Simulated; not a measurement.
# PrSi2Fe2, RPBE: a self-consistent calculation at fixed positions

Program: an electronic-structure code (development build), plane waves with its own PAW datasets. The cell is a known structure type with other elements put in, then strained and with its atoms displaced. It was generated, and needn't be a real material.

## Input

Lengths are in Å, energies in eV and positions fractional. Keys for the starting density, mixing and convergence are left out.

```yaml
crystal:
  lattice:
    - [0.023865, 4.015936, 0.020232]
    - [4.041919, 0.023865, 0.059994]
    - [1.961631, 1.995869, -4.720354]
  atoms:
    - { symbol: Pr, position: [0.96756, 0.007379, 0.983585] }
    - { symbol: Si, position: [0.384161, 0.368753, 0.25712] }
    - { symbol: Si, position: [0.601738, 0.632825, 0.757147] }
    - { symbol: Fe, position: [0.759983, 0.257437, 0.495932] }
    - { symbol: Fe, position: [0.23694, 0.731757, 0.524091] }
kpoints:
  mp_grid: { grid: [5, 5, 4], shift: [0.0, 0.0, 0.0] }
magnetization:
  spin_polarized: false
scf:
  occupations: { method: tetrahedron }
  lower_state_search: "off"
hamiltonian:
  pseudopotentials: { kind: paw }
  xc: rpbe
basis:
  ecutwfc: 420
```

## Result

- Free energy: -17194.9736 eV per cell, -3438.9947 eV per atom (its zero depends on the PAW datasets)
- Valence electrons: 53
- k-points at the start of the run: 51
- Spin: not polarised

Electrons near each atom are the smooth valence density's integral over a sphere (radii in Å: Pr 1.40, Si 1.40, Fe 1.40). The spheres may overlap, only waves up to 11 Å⁻¹ are summed, and the values aren't ionic charges.

| Atom | Electrons |
|---|---|
| Pr 1 | 10.50 |
| Si 2 | 3.82 |
| Si 3 | 3.90 |
| Fe 4 | 16.03 |
| Fe 5 | 16.05 |

Long-wave Fourier components of the smooth valence density, as its integral over the cell times exp(-iG·r), in electrons:

| h k l | d, Å | Re | Im |
|---|---|---|---|
| 0 0 1 | 4.759 | -18.7 | 2.69 |
| 0 1 0 | 3.760 | 2.83 | -0.40 |
| 1 0 0 | 3.713 | 6.24 | 1.39 |
| 1 0 1 | 3.687 | 5.11 | 2.19 |
| 0 1 1 | 3.680 | 4.42 | 0.55 |
| 1 1 1 | 2.865 | -15.4 | 1.77 |
| 1 -1 0 | 2.832 | -15.5 | 1.91 |
| 0 1 -1 | 2.532 | 8.45 | -0.25 |
| 1 0 -1 | 2.501 | 1.48 | 0.24 |
| 1 1 0 | 2.485 | 24.0 | 1.50 |
| 1 0 2 | 2.478 | 2.35 | 1.82 |
| 0 1 2 | 2.460 | 6.48 | 0.38 |
| 1 -1 1 | 2.449 | 23.3 | -0.41 |
| 1 1 2 | 2.425 | 23.2 | -0.30 |

This state isn't known to be the ground state.
